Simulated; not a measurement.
# Lu2N6C3, PBE with spin-orbit coupling: a self-consistent calculation at fixed positions

Program: an electronic-structure code (development build), plane waves with its own PAW datasets. The cell is strained, with displaced atoms. It was generated, and needn't be a real material.

## Input

Lengths are in Å, energies in eV and positions fractional. Keys for the starting density, mixing and convergence are left out.

```yaml
crystal:
  lattice:
    - [3.147502, 1.817457, 4.908172]
    - [-3.150585, 1.818696, 4.90969]
    - [-0.000469, -3.639689, 4.910243]
  atoms:
    - { symbol: Lu, position: [0.180962, 0.175738, 0.17297] }
    - { symbol: Lu, position: [0.830649, 0.84179, 0.819947] }
    - { symbol: "N", position: [0.816136, 0.407672, 0.005019] }
    - { symbol: "N", position: [0.009354, 0.821949, 0.409516] }
    - { symbol: "N", position: [0.401846, 0.012304, 0.823238] }
    - { symbol: "N", position: [0.984534, 0.597038, 0.183465] }
    - { symbol: "N", position: [0.601527, 0.183064, 0.984003] }
    - { symbol: "N", position: [0.171635, 0.989191, 0.598934] }
    - { symbol: C, position: [0.292612, 0.999224, 0.703161] }
    - { symbol: C, position: [0.697562, 0.306244, 0.004046] }
    - { symbol: C, position: [0.008044, 0.703409, 0.30627] }
kpoints:
  mp_grid: { grid: [4, 4, 4], shift: [0.5, 0.5, 0.5] }
magnetization:
  noncollinear: true
  spin_orbit: true
scf:
  occupations: { method: cold, width: 0.0456 }
hamiltonian:
  pseudopotentials: { kind: paw_fr }
  xc: pbe
basis:
  ecutwfc: 420
```

## Result

- Free energy: -32563.1118 eV per cell, -2960.2829 eV per atom (its zero depends on the PAW datasets)
- Energy extrapolated to zero smearing: -32563.1118 eV per cell
- Valence electrons: 92
- k-points at the start of the run: 32
- Spin: spinor wavefunctions, with every site's spin moment under 0.01 μB

Electrons near each atom are the smooth valence density's integral over a sphere (radii in Å: Lu 1.40, N 1.02, C 1.06). The spheres may overlap, only waves up to 11 Å⁻¹ are summed, and the values aren't ionic charges.

| Atom | Electrons |
|---|---|
| Lu 1 | 22.96 |
| Lu 2 | 23.02 |
| N 3 | 5.52 |
| N 4 | 5.53 |
| N 5 | 5.34 |
| N 6 | 5.27 |
| N 7 | 5.43 |
| N 8 | 5.45 |
| C 9 | 5.21 |
| C 10 | 5.52 |
| C 11 | 5.26 |

Long-wave Fourier components of the smooth valence density, as its integral over the cell times exp(-iG·r), in electrons:

| h k l | d, Å | Re | Im |
|---|---|---|---|
| 0 0 1 | 5.119 | 25.5 | 0.83 |
| 0 1 0 | 5.117 | 27.6 | -1.10 |
| 1 0 0 | 5.114 | 26.2 | -0.47 |
| 1 1 1 | 4.909 | -30.2 | 2.57 |
| 0 1 1 | 4.384 | -23.2 | 0.58 |
| 1 1 0 | 4.384 | -22.1 | 1.96 |
| 1 0 1 | 4.384 | -25.6 | 0.77 |
| 0 1 -1 | 3.151 | 22.6 | -23.4 |
| 1 0 -1 | 3.150 | 22.4 | 18.1 |
| 1 -1 0 | 3.149 | 23.3 | -20.2 |
| 1 1 2 | 3.053 | -8.45 | 0.46 |
| 1 2 1 | 3.052 | -10.6 | 1.60 |
| 2 1 1 | 3.051 | -9.00 | 1.53 |
| 1 1 -1 | 2.683 | 5.54 | -2.47 |

This state isn't known to be the ground state.
